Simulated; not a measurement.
# N2Co2Cr2, a composed functional: a self-consistent calculation at fixed positions

Program: an electronic-structure code (development build), plane waves with its own PAW datasets. The cell is a known structure type with other elements put in, at an estimated volume. It was generated, and needn't be a real material.

## Input

Lengths are in Å, energies in eV and positions fractional. Keys for the starting density, mixing and convergence are left out.

```yaml
crystal:
  lattice:
    - [2.905349, 0.0, 0.0]
    - [0.0, 2.905349, 0.0]
    - [0.0, 0.0, 7.070607]
  atoms:
    - { symbol: "N", position: [0.0, 0.5, 0.35], spin: 0.0 }
    - { symbol: "N", position: [0.5, 0.0, 0.65], spin: 0.0 }
    - { symbol: Co, position: [0.0, 0.5, 0.669], spin: 3.0 }
    - { symbol: Co, position: [0.5, 0.0, 0.331], spin: 3.0 }
    - { symbol: Cr, position: [0.0, 0.5, 0.088], spin: 3.0 }
    - { symbol: Cr, position: [0.5, 0.0, 0.912], spin: 3.0 }
kpoints:
  mp_grid: { grid: [6, 6, 3], shift: [0, 0, 0] }
magnetization:
  spin_polarized: true
scf:
  occupations: { method: fermi_dirac }
hamiltonian:
  pseudopotentials: { kind: paw }
  xc: { preset: r2scan0, exx: 0.103 }
basis:
  ecutwfc: 500
```

## Result

- Free energy: -17792.9945 eV per cell, -2965.4991 eV per atom (its zero depends on the PAW datasets)
- Energy extrapolated to zero smearing: -17792.9892 eV per cell
- Valence electrons: 72
- k-points at the start of the run: 20
- Spin: collinear
- Total spin moment of the cell: about 0.0 μB

Electrons near each atom are the smooth valence density's integral over a sphere (radii in Å: N 1.02, Co 1.39, Cr 1.40). The spheres may overlap, only waves up to 11 Å⁻¹ are summed, and the values aren't ionic charges. The spin moments are the program's own, from other spheres that don't overlap.

| Atom | Electrons | Spin moment, μB |
|---|---|---|
| N 1 | 4.97 | 0.37 |
| N 2 | 4.97 | -0.37 |
| Co 3 | 17.00 | 1.27 |
| Co 4 | 17.00 | -1.27 |
| Cr 5 | 14.19 | -1.64 |
| Cr 6 | 14.19 | 1.64 |

Long-wave Fourier components of the smooth valence density, as its integral over the cell times exp(-iG·r), in electrons:

| h k l | d, Å | Re | Im |
|---|---|---|---|
| 0 0 1 | 7.071 | 0.91 | 0.00 |
| 0 0 2 | 3.535 | -7.23 | 0.00 |
| 0 1 1 | 2.687 | 0.00 | -6.73 |
| 0 1 -1 | 2.687 | 0.00 | 6.73 |
| 1 0 1 | 2.687 | 0.00 | 6.73 |
| 1 0 -1 | 2.687 | 0.00 | -6.73 |
| 0 0 3 | 2.357 | 25.3 | 0.00 |
| 0 1 2 | 2.245 | 0.00 | 26.4 |
| 0 1 -2 | 2.245 | 0.00 | -26.4 |
| 1 0 2 | 2.245 | 0.00 | -26.4 |
| 1 0 -2 | 2.245 | 0.00 | 26.4 |
| 1 1 0 | 2.054 | -37.5 | 0.00 |
| 1 -1 0 | 2.054 | -37.5 | 0.00 |
| 1 1 1 | 1.973 | 0.57 | 0.00 |

This state isn't known to be the ground state. A hybrid can settle in a wrong state on a partly filled d or f shell, so these values are doubtful.
